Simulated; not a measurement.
# Ag2O4Al2, PBE: a self-consistent calculation at fixed positions

Program: an electronic-structure code (development build), plane waves with its own PAW datasets. The cell is strained, with displaced atoms. It was generated, and needn't be a real material.

## Input

Lengths are in Å, energies in eV and positions fractional. Keys for the starting density, mixing and convergence are left out.

```yaml
crystal:
  lattice:
    - [2.976616, 0.009268, 0.063056]
    - [-1.480281, 2.589906, -0.040348]
    - [0.266052, -0.042972, 12.687924]
  atoms:
    - { symbol: Ag, position: [0.322784, 0.655734, 0.250385] }
    - { symbol: Ag, position: [0.649909, 0.314876, 0.751955] }
    - { symbol: O, position: [0.351847, 0.677998, 0.079248] }
    - { symbol: O, position: [0.637442, 0.308064, 0.580061] }
    - { symbol: O, position: [0.301373, 0.659402, 0.411411] }
    - { symbol: O, position: [0.682519, 0.325411, 0.927963] }
    - { symbol: Al, position: [0.031993, 0.028327, 0.997908] }
    - { symbol: Al, position: [0.946362, 0.978523, 0.504373] }
kpoints:
  mp_grid: { grid: [7, 7, 2], shift: [0.5, 0.5, 0.0] }
magnetization:
  spin_polarized: false
scf:
  occupations: { method: gaussian, width: 0.1591 }
  lower_state_search: "off"
hamiltonian:
  pseudopotentials: { kind: paw }
  xc: pbe
basis:
  ecutwfc: 420
```

## Result

- Free energy: -18530.7627 eV per cell, -2316.3453 eV per atom (its zero depends on the PAW datasets)
- Energy extrapolated to zero smearing: -18530.7615 eV per cell
- Valence electrons: 68
- k-points at the start of the run: 50
- Spin: not polarised

Electrons near each atom are the smooth valence density's integral over a sphere (radii in Å: Ag 1.40, O 0.95, Al 1.40). The spheres may overlap, only waves up to 11 Å⁻¹ are summed, and the values aren't ionic charges.

| Atom | Electrons |
|---|---|
| Ag 1 | 18.11 |
| Ag 2 | 18.00 |
| O 3 | 5.73 |
| O 4 | 5.75 |
| O 5 | 5.70 |
| O 6 | 5.77 |
| Al 7 | 3.26 |
| Al 8 | 2.90 |

Long-wave Fourier components of the smooth valence density, as the integral over the cell of the density times exp(-iG·r), in electrons:

| h k l | d, Å | Re | Im |
|---|---|---|---|
| 0 0 1 | 12.679 | 0.51 | -0.46 |
| 0 0 2 | 6.340 | -18.1 | 0.46 |
| 0 0 3 | 4.226 | 1.28 | 0.00 |
| 0 0 4 | 3.170 | 19.6 | -1.04 |
| 0 1 0 | 2.595 | -17.6 | -1.37 |
| 1 0 0 | 2.588 | -19.1 | -1.25 |
| 1 -1 0 | 2.574 | -19.7 | 0.10 |
| 1 0 1 | 2.552 | -25.6 | -0.74 |
| 0 1 -1 | 2.545 | -26.2 | -2.08 |
| 1 -1 1 | 2.542 | 25.2 | 0.62 |
| 0 1 1 | 2.538 | 25.8 | 2.43 |
| 0 0 5 | 2.536 | 1.80 | 1.53 |
| 1 0 -1 | 2.519 | 24.7 | 2.80 |
| 1 -1 -1 | 2.503 | -25.0 | 0.53 |

This state isn't known to be the ground state.
